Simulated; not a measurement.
# Ho2Cl2O4H4, r2SCAN: a self-consistent calculation at fixed positions

Program: an electronic-structure code (development build), plane waves with its own PAW datasets. The cell is a known structure type with other elements put in, at an estimated volume. It was generated, and needn't be a real material.

## Input

Lengths are in Å, energies in eV and positions fractional. Keys for the starting density, mixing and convergence are left out.

```yaml
crystal:
  lattice:
    - [6.270274, 0.0, 0.0]
    - [0.0, 3.562372, 0.0]
    - [-1.709904, 0.0, 6.419074]
  atoms:
    - { symbol: Ho, position: [0.27931, 0.25, 0.10637] }
    - { symbol: Ho, position: [0.72069, 0.75, 0.89363] }
    - { symbol: Cl, position: [0.2271, 0.75, 0.4222] }
    - { symbol: Cl, position: [0.7729, 0.25, 0.5778] }
    - { symbol: O, position: [0.1052, 0.75, 0.906] }
    - { symbol: O, position: [0.8948, 0.25, 0.094] }
    - { symbol: H, position: [0.131, 0.75, 0.7645] }
    - { symbol: H, position: [0.869, 0.25, 0.2355] }
    - { symbol: O, position: [0.5412, 0.75, 0.1582] }
    - { symbol: O, position: [0.4588, 0.25, 0.8418] }
    - { symbol: H, position: [0.6442, 0.75, 0.2996] }
    - { symbol: H, position: [0.3558, 0.25, 0.7004] }
kpoints:
  mp_grid: { grid: [3, 5, 3], shift: [0.0, 0.5, 0.5] }
magnetization:
  spin_polarized: false
scf:
  occupations: { method: fermi_dirac }
  lower_state_search: standard
hamiltonian:
  pseudopotentials: { kind: paw }
  xc: r2scan
basis:
  ecutwfc: 500
```

## Result

- Free energy: -27176.1309 eV per cell, -2264.6776 eV per atom (its zero depends on the PAW datasets)
- Energy extrapolated to zero smearing: -27175.7650 eV per cell
- Valence electrons: 84
- k-points at the start of the run: 15
- Spin: not polarised

Electrons near each atom are the smooth valence density's integral over a sphere (radii in Å: Ho 1.40, Cl 1.28, O 0.95, H 0.66). The spheres may overlap, only waves up to 11 Å⁻¹ are summed, and the values aren't ionic charges.

| Atom | Electrons |
|---|---|
| Ho 1 | 18.82 |
| Ho 2 | 18.82 |
| Cl 3 | 6.26 |
| Cl 4 | 6.26 |
| O 5 | 5.89 |
| O 6 | 5.89 |
| H 7 | 0.98 |
| H 8 | 0.98 |
| O 9 | 5.89 |
| O 10 | 5.89 |
| H 11 | 0.98 |
| H 12 | 0.98 |

Long-wave Fourier components of the smooth valence density, as its integral over the cell times exp(-iG·r), in electrons:

| h k l | d, Å | Re | Im |
|---|---|---|---|
| 0 0 1 | 6.419 | 33.6 | 0.00 |
| 1 0 0 | 6.059 | -6.84 | 0.00 |
| 1 0 -1 | 5.112 | 13.4 | 0.00 |
| 1 0 1 | 3.930 | -20.0 | 0.00 |
| 0 0 2 | 3.209 | 8.75 | 0.00 |
| 1 0 -2 | 3.197 | 18.9 | 0.00 |
| 0 1 1 | 3.115 | -10.9 | 0.00 |
| 0 1 -1 | 3.115 | 10.9 | 0.00 |
| 1 1 0 | 3.071 | -16.3 | 0.00 |
| 1 -1 0 | 3.071 | 16.3 | 0.00 |
| 2 0 -1 | 3.061 | -13.8 | 0.00 |
| 2 0 0 | 3.030 | -22.2 | 0.00 |
| 1 1 -1 | 2.923 | -13.7 | 0.00 |
| 1 -1 -1 | 2.923 | 13.7 | 0.00 |

This state isn't known to be the ground state.
